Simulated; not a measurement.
# Na8Ni2O6, r2SCAN: a self-consistent calculation at fixed positions

Program: an electronic-structure code (development build), plane waves with its own PAW datasets. The cell is a known structure type with other elements put in, at an estimated volume, with no exact symmetry. It was generated, and needn't be a real material.

## Input

Lengths are in Å, energies in eV and positions fractional. Keys for the starting density, mixing and convergence are left out.

```yaml
crystal:
  lattice:
    - [8.190898, 0.0, 0.0]
    - [-2.266326, 5.830865, 0.0]
    - [0.001006, -2.872396, 5.028602]
  atoms:
    - { symbol: Na, position: [0.2906, 0.8254, 0.7351] }
    - { symbol: Na, position: [0.1015, 0.6579, 0.193] }
    - { symbol: Na, position: [0.1977, 0.2681, 0.6278] }
    - { symbol: Ni, position: [0.0, 0.0, 0.0] }
    - { symbol: O, position: [0.8589, 0.6693, 0.9859] }
    - { symbol: O, position: [0.5462, 0.9114, 0.5592] }
    - { symbol: O, position: [0.0815, 0.32, 0.3039] }
    - { symbol: Na, position: [0.7904, 0.8233, 0.3956] }
    - { symbol: Na, position: [0.5999, 0.6585, 0.7692] }
    - { symbol: Na, position: [0.3782, 0.4597, 0.225] }
    - { symbol: Na, position: [0.6982, 0.2677, 0.948] }
    - { symbol: O, position: [0.3614, 0.6688, 0.9918] }
    - { symbol: O, position: [0.0474, 0.9088, 0.6593] }
    - { symbol: O, position: [0.5827, 0.3219, 0.3261] }
    - { symbol: Na, position: [0.8808, 0.4569, 0.5403] }
    - { symbol: Ni, position: [0.4998, 0.0001, 0.3017] }
kpoints:
  mp_grid: { grid: [3, 4, 4], shift: [0.5, 0.5, 0.0] }
magnetization:
  spin_polarized: false
scf:
  occupations: { method: fermi_dirac }
  lower_state_search: "off"
hamiltonian:
  pseudopotentials: { kind: paw }
  xc: r2scan
basis:
  ecutwfc: 500
```

## Result

- Free energy: -27014.9615 eV per cell, -1688.4351 eV per atom (its zero depends on the PAW datasets)
- Energy extrapolated to zero smearing: -27014.8909 eV per cell
- Valence electrons: 144
- k-points at the start of the run: 24
- Spin: not polarised

Electrons near each atom are the smooth valence density's integral over a sphere (radii in Å: Na 1.40, Ni 1.38, O 0.95). The spheres may overlap, only waves up to 11 Å⁻¹ are summed, and the values aren't ionic charges.

| Atom | Electrons |
|---|---|
| Na 1 | 8.42 |
| Na 2 | 8.36 |
| Na 3 | 8.43 |
| Ni 4 | 18.10 |
| O 5 | 5.62 |
| O 6 | 5.63 |
| O 7 | 5.64 |
| Na 8 | 8.42 |
| Na 9 | 8.37 |
| Na 10 | 8.44 |
| Na 11 | 8.43 |
| O 12 | 5.63 |
| O 13 | 5.64 |
| O 14 | 5.64 |
| Na 15 | 8.44 |
| Ni 16 | 18.11 |

Long-wave Fourier components of the smooth valence density, as its integral over the cell times exp(-iG·r), in electrons:

| h k l | d, Å | Re | Im |
|---|---|---|---|
| 1 0 0 | 7.476 | -0.01 | -0.12 |
| 1 -1 0 | 5.321 | -0.14 | 0.21 |
| 0 1 0 | 5.063 | 12.9 | 13.4 |
| 0 0 1 | 5.029 | 1.74 | -12.1 |
| 0 1 -1 | 5.026 | 11.2 | 5.56 |
| 1 0 -1 | 4.629 | 13.1 | -11.2 |
| 1 -1 1 | 4.629 | 14.9 | 9.03 |
| 2 -1 0 | 3.852 | 41.9 | -10.1 |
| 1 0 1 | 3.829 | 12.3 | 8.46 |
| 1 1 -1 | 3.826 | 11.9 | -8.96 |
| 2 0 0 | 3.738 | 22.5 | -5.53 |
| 1 1 0 | 3.570 | 0.02 | -0.20 |
| 2 -1 1 | 3.342 | 24.3 | -10.2 |
| 2 0 -1 | 3.341 | 0.67 | 25.3 |

This state isn't known to be the ground state.
